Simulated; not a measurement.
# Zr2Os2, PBE: a self-consistent calculation at fixed positions

Program: an electronic-structure code (development build), plane waves with its own PAW datasets. The cell is strained, with displaced atoms. It was generated, and needn't be a real material.

## Input

Lengths are in Å, energies in eV and positions fractional. Keys for the starting density, mixing and convergence are left out.

```yaml
crystal:
  lattice:
    - [3.297098, 0.024692, -3.320054]
    - [0.035105, 3.291621, 0.010413]
    - [3.201294, 0.045517, 3.224249]
  atoms:
    - { symbol: Zr, position: [0.013862, 0.503695, 0.512933] }
    - { symbol: Zr, position: [0.512776, 0.491666, 0.008424] }
    - { symbol: Os, position: [0.991644, 0.987585, 0.002434] }
    - { symbol: Os, position: [0.493187, 0.998138, 0.499362] }
kpoints:
  mp_grid: { grid: [4, 6, 4], shift: [0.0, 0.5, 0.0] }
magnetization:
  spin_polarized: false
scf:
  occupations: { method: methfessel_paxton, width: 0.0116 }
  lower_state_search: "off"
hamiltonian:
  pseudopotentials: { kind: paw }
  xc: pbe
basis:
  ecutwfc: 420
```

## Result

- Free energy: -31138.8788 eV per cell, -7784.7197 eV per atom (its zero depends on the PAW datasets)
- Energy extrapolated to zero smearing: -31138.8788 eV per cell
- Valence electrons: 56
- k-points at the start of the run: 48
- Spin: not polarised

Electrons near each atom are the smooth valence density's integral over a sphere (radii in Å: Zr 1.40, Os 1.40). The spheres may overlap, only waves up to 11 Å⁻¹ are summed, and the values aren't ionic charges.

| Atom | Electrons |
|---|---|
| Zr 1 | 10.28 |
| Zr 2 | 10.28 |
| Os 3 | 14.90 |
| Os 4 | 14.90 |

Long-wave Fourier components of the smooth valence density, as its integral over the cell times exp(-iG·r), in electrons:

| h k l | d, Å | Re | Im |
|---|---|---|---|
| 1 0 0 | 4.679 | -0.01 | 0.06 |
| 0 1 0 | 3.291 | 6.72 | 0.71 |
| 1 0 -1 | 3.271 | 6.71 | 1.29 |
| 1 0 1 | 3.248 | 6.83 | 2.83 |
| 1 1 0 | 2.705 | -0.03 | 1.05 |
| 0 1 1 | 2.691 | -0.04 | -0.15 |
| 1 -1 0 | 2.678 | -0.03 | -0.81 |
| 0 1 -1 | 2.640 | -0.01 | 0.43 |
| 2 0 0 | 2.339 | 21.4 | -0.12 |
| 1 1 1 | 2.337 | 21.4 | 0.03 |
| 1 -1 -1 | 2.328 | 21.4 | -0.14 |
| 1 1 -1 | 2.312 | 21.1 | 1.26 |
| 1 -1 1 | 2.287 | 20.6 | -1.35 |
| 0 0 2 | 2.271 | 20.5 | -1.19 |

This state isn't known to be the ground state.
